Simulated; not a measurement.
# F6Cs2Co2, LDA +U: a self-consistent calculation at fixed positions

Program: an electronic-structure code (development build), plane waves with its own PAW datasets. The cell is a known structure type with other elements put in, at an estimated volume. It was generated, and needn't be a real material.

## Input

Lengths are in Å, energies in eV and positions fractional. Keys for the starting density, mixing and convergence are left out.

```yaml
crystal:
  lattice:
    - [3.15996735, 5.47322262, 0.0]
    - [-3.15996735, 5.47322262, 0.0]
    - [0.0, 0.0, 5.2724416]
  atoms:
    - { symbol: F, position: [0.1571, 0.1571, 0.25] }
    - { symbol: F, position: [0.8429, 0.3142, 0.75] }
    - { symbol: F, position: [0.6858, 0.1571, 0.25] }
    - { symbol: F, position: [0.8429, 0.8429, 0.75] }
    - { symbol: F, position: [0.1571, 0.6858, 0.25] }
    - { symbol: F, position: [0.3142, 0.8429, 0.75] }
    - { symbol: Cs, position: [0.6667, 0.6666, 0.25] }
    - { symbol: Cs, position: [0.3334, 0.3333, 0.75] }
    - { symbol: Co, position: [0.0, 0.0, 0.0] }
    - { symbol: Co, position: [0.0, 0.0, 0.5] }
kpoints:
  mp_grid: { grid: [4, 4, 4], shift: [0.0, 0.0, 0.5] }
magnetization:
  spin_polarized: false
scf:
  occupations: { method: methfessel_paxton, width: 0.1068 }
hamiltonian:
  pseudopotentials: { kind: paw }
  xc: lda
  hubbard: { projectors: atomic, sites: [{ species: Co, l: d, u_eff: 3.01 }] }
basis:
  ecutwfc: 420
```

## Result

- Free energy: -25894.9910 eV per cell, -2589.4991 eV per atom (its zero depends on the PAW datasets)
- Energy extrapolated to zero smearing: -25894.9726 eV per cell
- Valence electrons: 94
- k-points at the start of the run: 14
- Spin: not polarised

Electrons near each atom are the smooth valence density's integral over a sphere (radii in Å: F 0.96, Cs 1.40, Co 1.39). The spheres may overlap, only waves up to 11 Å⁻¹ are summed, and the values aren't ionic charges.

| Atom | Electrons |
|---|---|
| F 1 | 6.61 |
| F 2 | 6.60 |
| F 3 | 6.60 |
| F 4 | 6.61 |
| F 5 | 6.60 |
| F 6 | 6.60 |
| Cs 7 | 6.66 |
| Cs 8 | 6.66 |
| Co 9 | 16.21 |
| Co 10 | 16.21 |

Eigenvalues of the Hubbard occupation matrices (for one spin):

- Co 9 3d: 0.42 0.43 0.99 1.00 1.00
- Co 10 3d: 0.42 0.43 0.99 1.00 1.00

Long-wave Fourier components of the smooth valence density, as the integral over the cell of the density times exp(-iG·r), in electrons:

| h k l | d, Å | Re | Im |
|---|---|---|---|
| 0 1 0 | 5.473 | 33.4 | 0.00 |
| 1 0 0 | 5.473 | 33.4 | 0.00 |
| 1 1 0 | 5.473 | 33.4 | 0.00 |
| 0 1 1 | 3.797 | -1.45 | 0.00 |
| 0 1 -1 | 3.797 | 1.45 | 0.00 |
| 1 0 1 | 3.797 | -1.45 | 0.00 |
| 1 0 -1 | 3.797 | 1.45 | 0.00 |
| 1 1 1 | 3.797 | 1.45 | 0.00 |
| 1 1 -1 | 3.797 | -1.45 | 0.00 |
| 1 -1 0 | 3.160 | 21.2 | 0.00 |
| 1 2 0 | 3.160 | 21.2 | 0.00 |
| 2 1 0 | 3.160 | 21.2 | 0.00 |
| 0 2 0 | 2.737 | 6.11 | 0.00 |
| 2 0 0 | 2.737 | 6.11 | 0.00 |

This state isn't known to be the ground state. Spin polarisation was switched off, and a magnetic state may lie much lower.
